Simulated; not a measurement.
# CuRbNa2O2, r2SCAN: a self-consistent calculation at fixed positions

Program: an electronic-structure code (development build), plane waves with its own PAW datasets. The cell is a known structure type with other elements put in, then strained and with its atoms displaced. It was generated, and needn't be a real material.

## Input

Lengths are in Å, energies in eV and positions fractional. Keys for the starting density, mixing and convergence are left out.

```yaml
crystal:
  lattice:
    - [-0.010082, 4.470039, 0.013362]
    - [4.538271, -0.010082, 0.00779]
    - [2.25429, 2.213162, -5.606322]
  atoms:
    - { symbol: Cu, position: [0.991718, 0.989103, 0.007316] }
    - { symbol: Rb, position: [0.573576, 0.584462, 0.835346] }
    - { symbol: Na, position: [0.278295, 0.757197, 0.464017] }
    - { symbol: Na, position: [0.778784, 0.272347, 0.468718] }
    - { symbol: O, position: [0.836616, 0.831399, 0.323093] }
    - { symbol: O, position: [0.159035, 0.175477, 0.682305] }
kpoints:
  mp_grid: { grid: [4, 4, 3], shift: [0.0, 0.0, 0.5] }
magnetization:
  spin_polarized: true
scf:
  occupations: { method: fermi_dirac, width: 0.1317 }
hamiltonian:
  pseudopotentials: { kind: paw }
  xc: r2scan
basis:
  ecutwfc: 500
```

## Result

- Free energy: -14025.5256 eV per cell, -2337.5876 eV per atom (its zero depends on the PAW datasets)
- Energy extrapolated to zero smearing: -14025.5254 eV per cell
- Valence electrons: 58
- k-points at the start of the run: 26
- Spin: collinear, with every site's spin moment under 0.01 μB

Electrons near each atom are the smooth valence density's integral over a sphere (radii in Å: Cu 1.40, Rb 1.40, Na 1.40, O 0.95). The spheres may overlap, only waves up to 11 Å⁻¹ are summed, and the values aren't ionic charges.

| Atom | Electrons |
|---|---|
| Cu 1 | 19.24 |
| Rb 2 | 7.47 |
| Na 3 | 8.34 |
| Na 4 | 8.31 |
| O 5 | 5.66 |
| O 6 | 5.60 |

Long-wave Fourier components of the smooth valence density, as the integral over the cell of the density times exp(-iG·r), in electrons:

| h k l | d, Å | Re | Im |
|---|---|---|---|
| 0 0 1 | 5.617 | 0.33 | 1.87 |
| 0 1 0 | 4.213 | 15.8 | 4.03 |
| 0 1 1 | 4.203 | 18.7 | -2.57 |
| 1 0 0 | 4.162 | 16.9 | 3.51 |
| 1 0 1 | 4.145 | 17.1 | -3.04 |
| 1 -1 0 | 3.192 | 15.3 | 1.57 |
| 1 1 1 | 3.178 | 15.2 | 1.89 |
| 0 1 -1 | 2.893 | 5.64 | 5.55 |
| 0 1 2 | 2.883 | 4.42 | -4.13 |
| 1 0 -1 | 2.879 | 5.19 | 5.01 |
| 1 0 2 | 2.862 | 5.93 | -4.21 |
| 0 0 2 | 2.808 | 18.7 | 7.61 |
| 1 -1 -1 | 2.777 | 25.3 | -6.64 |
| 1 1 0 | 2.774 | 24.0 | -4.90 |

This state isn't known to be the ground state.
